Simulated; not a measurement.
# Dy2Li2Fe2O, PBE +U: a self-consistent calculation at fixed positions

Program: an electronic-structure code (development build), plane waves with its own PAW datasets. The cell is a known structure type with other elements put in, at an estimated volume. It was generated, and needn't be a real material.

## Input

Lengths are in Å, energies in eV and positions fractional. Keys for the starting density, mixing and convergence are left out.

```yaml
crystal:
  lattice:
    - [0.0, 3.83393087, 0.0]
    - [3.83393087, 0.0, 0.0]
    - [1.91696494, 1.91696494, -7.64363747]
  atoms:
    - { symbol: Dy, position: [0.12149, 0.12149, 0.75702], spin: 5.0 }
    - { symbol: Dy, position: [0.87851, 0.87851, 0.24298], spin: 5.0 }
    - { symbol: Li, position: [0.3188, 0.3188, 0.3624], spin: 0.0 }
    - { symbol: Li, position: [0.6812, 0.6812, 0.6376], spin: 0.0 }
    - { symbol: Fe, position: [0.5, 0.0, 0.0], spin: 4.0 }
    - { symbol: Fe, position: [0.0, 0.5, 0.0], spin: 4.0 }
    - { symbol: O, position: [0.5, 0.5, 0.0], spin: 0.0 }
kpoints:
  mp_grid: { grid: [5, 5, 3], shift: [0.5, 0.5, 0.0] }
magnetization:
  spin_polarized: true
scf:
  occupations: { method: cold, width: 0.1562 }
hamiltonian:
  pseudopotentials: { kind: paw }
  xc: pbe
  hubbard:
    projectors: all-electron-ortho-atomic
    sites:
      - { species: Dy, l: f, u_eff: 5.2 }
      - { species: Fe, l: d, u_eff: 1.71 }
basis:
  ecutwfc: 420
```

## Result

- Free energy: -31141.9323 eV per cell, -4448.8475 eV per atom (its zero depends on the PAW datasets)
- Energy extrapolated to zero smearing: -31141.9330 eV per cell
- Valence electrons: 84
- k-points at the start of the run: 38 (the crystal's symmetry wasn't imposed)
- Spin: collinear
- Total spin moment of the cell: about 8.3 μB

Electrons near each atom are the smooth valence density's integral over a sphere (radii in Å: Dy 1.40, Li 1.40, Fe 1.40, O 0.95). The spheres may overlap, only waves up to 11 Å⁻¹ are summed, and the values aren't ionic charges. The spin moments are the program's own, from other spheres that don't overlap.

| Atom | Electrons | Spin moment, μB |
|---|---|---|
| Dy 1 | 18.01 | 5.31 |
| Dy 2 | 18.01 | 5.31 |
| Li 3 | 2.74 | 0.12 |
| Li 4 | 2.74 | 0.12 |
| Fe 5 | 16.35 | -1.81 |
| Fe 6 | 16.35 | -1.81 |
| O 7 | 5.75 | -0.08 |

Long-wave Fourier components of the smooth valence density, as its integral over the cell times exp(-iG·r), in electrons:

| h k l | d, Å | Re | Im |
|---|---|---|---|
| 0 0 1 | 7.644 | 34.0 | 0.00 |
| 0 0 2 | 3.822 | 1.12 | 0.00 |
| 0 1 0 | 3.719 | 14.3 | 0.00 |
| 1 0 0 | 3.719 | 14.3 | 0.00 |
| 0 1 1 | 3.719 | 14.2 | 0.00 |
| 1 0 1 | 3.719 | 14.2 | 0.00 |
| 0 1 -1 | 3.064 | -17.4 | 0.00 |
| 1 0 -1 | 3.064 | -17.4 | 0.00 |
| 0 1 2 | 3.064 | -17.4 | 0.00 |
| 1 0 2 | 3.064 | -17.4 | 0.00 |
| 1 -1 0 | 2.711 | 8.92 | 0.00 |
| 1 1 1 | 2.711 | 8.92 | 0.00 |
| 1 1 0 | 2.555 | -17.9 | 0.02 |
| 1 -1 1 | 2.555 | -17.9 | 0.02 |

This state isn't known to be the ground state. An open f shell has many self-consistent states, and a run often ends in a higher one.
